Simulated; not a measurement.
# Ca4Ga4Pt4, PBE: a self-consistent calculation at fixed positions

Program: an electronic-structure code (development build), plane waves with its own PAW datasets. The cell is strained, with displaced atoms. It was generated, and needn't be a real material.

## Input

Lengths are in Å, energies in eV and positions fractional. Keys for the starting density, mixing and convergence are left out.

```yaml
crystal:
  lattice:
    - [7.250785, 0.006902, 0.030325]
    - [0.004255, 4.451266, -0.007002]
    - [0.03206, -0.012007, 7.633525]
  atoms:
    - { symbol: Ca, position: [0.001204, 0.290469, 0.699801] }
    - { symbol: Ca, position: [0.487435, 0.689887, 0.188669] }
    - { symbol: Ca, position: [0.518564, 0.249125, 0.812442] }
    - { symbol: Ca, position: [0.988935, 0.750258, 0.304391] }
    - { symbol: Ga, position: [0.157773, 0.252469, 0.064905] }
    - { symbol: Ga, position: [0.309788, 0.747417, 0.577659] }
    - { symbol: Ga, position: [0.676808, 0.241389, 0.413787] }
    - { symbol: Ga, position: [0.825525, 0.736637, 0.931424] }
    - { symbol: Pt, position: [0.294378, 0.244133, 0.401228] }
    - { symbol: Pt, position: [0.199827, 0.727548, 0.898378] }
    - { symbol: Pt, position: [0.786861, 0.227318, 0.096704] }
    - { symbol: Pt, position: [0.690342, 0.774653, 0.591709] }
kpoints:
  mp_grid: { grid: [3, 4, 3], shift: [0.0, 0.5, 0.0] }
magnetization:
  spin_polarized: false
scf:
  occupations: { method: fermi_dirac, width: 0.0109 }
  lower_state_search: "off"
hamiltonian:
  pseudopotentials: { kind: paw }
  xc: pbe
basis:
  ecutwfc: 420
```

## Result

- Free energy: -72502.0195 eV per cell, -6041.8350 eV per atom (its zero depends on the PAW datasets)
- Energy extrapolated to zero smearing: -72502.0182 eV per cell
- Valence electrons: 164
- k-points at the start of the run: 18
- Spin: not polarised

Electrons near each atom are the smooth valence density's integral over a sphere (radii in Å: Ca 1.40, Ga 1.40, Pt 1.40). The spheres may overlap, only waves up to 11 Å⁻¹ are summed, and the values aren't ionic charges.

| Atom | Electrons |
|---|---|
| Ca 1 | 8.51 |
| Ca 2 | 8.51 |
| Ca 3 | 8.51 |
| Ca 4 | 8.51 |
| Ga 5 | 12.11 |
| Ga 6 | 12.11 |
| Ga 7 | 12.16 |
| Ga 8 | 12.12 |
| Pt 9 | 16.97 |
| Pt 10 | 17.05 |
| Pt 11 | 17.08 |
| Pt 12 | 16.97 |

Long-wave Fourier components of the smooth valence density, as the integral over the cell of the density times exp(-iG·r), in electrons:

| h k l | d, Å | Re | Im |
|---|---|---|---|
| 0 0 1 | 7.633 | 1.59 | -0.45 |
| 1 0 0 | 7.251 | 0.72 | 0.97 |
| 1 0 1 | 5.279 | 24.3 | 2.30 |
| 1 0 -1 | 5.235 | 19.8 | 0.88 |
| 0 1 0 | 4.451 | -2.43 | -0.46 |
| 0 1 -1 | 3.850 | 20.0 | -0.01 |
| 0 1 1 | 3.840 | -27.4 | -2.59 |
| 0 0 2 | 3.817 | 21.7 | 1.92 |
| 1 1 0 | 3.797 | 1.18 | 5.64 |
| 1 -1 0 | 3.790 | -3.02 | 4.85 |
| 2 0 0 | 3.625 | -39.3 | -5.61 |
| 1 -1 1 | 3.404 | -7.47 | -5.01 |
| 1 1 1 | 3.402 | 9.58 | -2.80 |
| 1 1 -1 | 3.397 | 8.70 | 4.47 |

This state isn't known to be the ground state.
